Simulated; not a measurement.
# Li2S8F2, r2SCAN: a self-consistent calculation at fixed positions

Program: an electronic-structure code (development build), plane waves with its own PAW datasets. The cell is a slab in vacuum. It was generated, and needn't be a real material.

## Input

Lengths are in Å, energies in eV and positions fractional. Keys for the starting density, mixing and convergence are left out.

```yaml
crystal:
  lattice:
    - [5.852915, 0.0, 0.0]
    - [0.525027, -6.238029, 0.0]
    - [0.0, 0.0, 21.52254992]
  atoms:
    - { symbol: Li, position: [0.01413, 0.593879, 0.43610789] }
    - { symbol: S, position: [0.832572, 0.63385, 0.53591542] }
    - { symbol: S, position: [0.15335, 0.273411, 0.46956269] }
    - { symbol: S, position: [0.803886, 0.89402, 0.39493462] }
    - { symbol: S, position: [0.171306, 0.007974, 0.60506538] }
    - { symbol: S, position: [0.289487, 0.779504, 0.47670017] }
    - { symbol: S, position: [0.695136, 0.395222, 0.40717178] }
    - { symbol: Li, position: [0.990774, 0.325139, 0.56453345] }
    - { symbol: F, position: [0.829129, 0.165906, 0.44691411] }
    - { symbol: F, position: [0.15053, 0.729253, 0.55955445] }
    - { symbol: S, position: [0.278577, 0.50807, 0.60115701] }
    - { symbol: S, position: [0.688546, 0.131834, 0.52576692] }
kpoints:
  mp_grid: { grid: [3, 3, 1], shift: [0.0, 0.5, 0.0] }
magnetization:
  spin_polarized: false
scf:
  occupations: { method: fermi_dirac }
  lower_state_search: "off"
hamiltonian:
  pseudopotentials: { kind: paw }
  xc: r2scan
efield:
  axis: 3
  dipole_correction: true
basis:
  ecutwfc: 500
```

## Result

- Free energy: -9257.3552 eV per cell, -771.4463 eV per atom (its zero depends on the PAW datasets)
- Energy extrapolated to zero smearing: -9257.1365 eV per cell
- Valence electrons: 68
- k-points at the start of the run: 5
- Spin: not polarised

Electrons near each atom are the smooth valence density's integral over a sphere (radii in Å: Li 1.40, S 1.32, F 0.96). The spheres may overlap, only waves up to 11 Å⁻¹ are summed, and the values aren't ionic charges.

| Atom | Electrons |
|---|---|
| Li 1 | 3.45 |
| S 2 | 5.00 |
| S 3 | 4.99 |
| S 4 | 4.95 |
| S 5 | 4.97 |
| S 6 | 4.95 |
| S 7 | 5.17 |
| Li 8 | 3.63 |
| F 9 | 6.74 |
| F 10 | 6.75 |
| S 11 | 5.27 |
| S 12 | 4.98 |

Long-wave Fourier components of the smooth valence density, as its integral over the cell times exp(-iG·r), in electrons:

| h k l | d, Å | Re | Im |
|---|---|---|---|
| 0 0 1 | 21.523 | -60.6 | 0.82 |
| 0 0 2 | 10.761 | 41.7 | -1.15 |
| 0 0 3 | 7.174 | -19.1 | 0.84 |
| 0 1 0 | 6.238 | -0.54 | 0.07 |
| 0 1 1 | 5.991 | -2.42 | -1.22 |
| 0 1 -1 | 5.991 | 3.72 | 1.53 |
| 1 0 0 | 5.832 | 15.3 | 0.46 |
| 1 0 1 | 5.629 | -2.91 | 0.50 |
| 1 0 -1 | 5.629 | -24.8 | -1.64 |
| 0 1 2 | 5.397 | 5.02 | 1.68 |
| 0 1 -2 | 5.397 | -6.55 | -3.05 |
| 0 0 4 | 5.381 | 0.46 | -0.08 |
| 1 0 2 | 5.128 | -6.78 | -0.90 |
| 1 0 -2 | 5.128 | 26.9 | 2.51 |

This state isn't known to be the ground state.
